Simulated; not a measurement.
# Se4HgPb2, PBE: a self-consistent calculation at fixed positions

Program: an electronic-structure code (development build), plane waves with its own PAW datasets. The cell is a known structure type with other elements put in, at an estimated volume. It was generated, and needn't be a real material.

## Input

Lengths are in Å, energies in eV and positions fractional. Keys for the starting density, mixing and convergence are left out.

```yaml
crystal:
  lattice:
    - [0.0, 5.814917, 0.0]
    - [5.814917, 0.0, 0.0]
    - [2.907459, 2.907459, -5.952119]
  atoms:
    - { symbol: Se, position: [0.367, 0.407, 0.726] }
    - { symbol: Se, position: [0.593, 0.093, 0.274] }
    - { symbol: Se, position: [0.907, 0.867, 0.726] }
    - { symbol: Se, position: [0.133, 0.633, 0.274] }
    - { symbol: Hg, position: [0.0, 0.0, 0.0] }
    - { symbol: Pb, position: [0.75, 0.25, 0.5] }
    - { symbol: Pb, position: [0.5, 0.5, 0.0] }
kpoints:
  mp_grid: { grid: [4, 4, 3], shift: [0.5, 0.5, 0.0] }
magnetization:
  spin_polarized: false
scf:
  occupations: { method: fermi_dirac, width: 0.0118 }
  lower_state_search: "off"
hamiltonian:
  pseudopotentials: { kind: paw }
  xc: pbe
basis:
  ecutwfc: 420
```

## Result

- Free energy: -59502.2765 eV per cell, -8500.3252 eV per atom (its zero depends on the PAW datasets)
- Energy extrapolated to zero smearing: -59502.2737 eV per cell
- Valence electrons: 112
- k-points at the start of the run: 24
- Spin: not polarised

Electrons near each atom are the smooth valence density's integral over a sphere (radii in Å: Se 1.40, Hg 1.40, Pb 1.40). The spheres may overlap, only waves up to 11 Å⁻¹ are summed, and the values aren't ionic charges.

| Atom | Electrons |
|---|---|
| Se 1 | 15.07 |
| Se 2 | 15.07 |
| Se 3 | 15.07 |
| Se 4 | 15.07 |
| Hg 5 | 18.66 |
| Pb 6 | 12.20 |
| Pb 7 | 12.17 |

Long-wave Fourier components of the smooth valence density, as its integral over the cell times exp(-iG·r), in electrons:

| h k l | d, Å | Re | Im |
|---|---|---|---|
| 0 0 1 | 5.952 | 8.83 | 0.00 |
| 0 1 0 | 5.225 | 5.87 | -5.63 |
| 0 1 1 | 5.225 | 5.87 | 5.63 |
| 1 0 0 | 5.225 | 5.87 | 5.63 |
| 1 0 1 | 5.225 | 5.87 | -5.63 |
| 1 1 1 | 4.112 | 14.4 | 0.00 |
| 1 -1 0 | 4.112 | 14.4 | 0.00 |
| 1 1 2 | 3.383 | 30.5 | -45.6 |
| 1 1 0 | 3.383 | 30.5 | 45.6 |
| 1 -1 1 | 3.383 | 30.5 | 45.6 |
| 1 -1 -1 | 3.383 | 30.5 | -45.6 |
| 0 1 2 | 3.278 | 5.26 | -11.1 |
| 1 0 2 | 3.278 | 5.25 | 11.1 |
| 0 1 -1 | 3.278 | 5.26 | 11.1 |

This state isn't known to be the ground state.
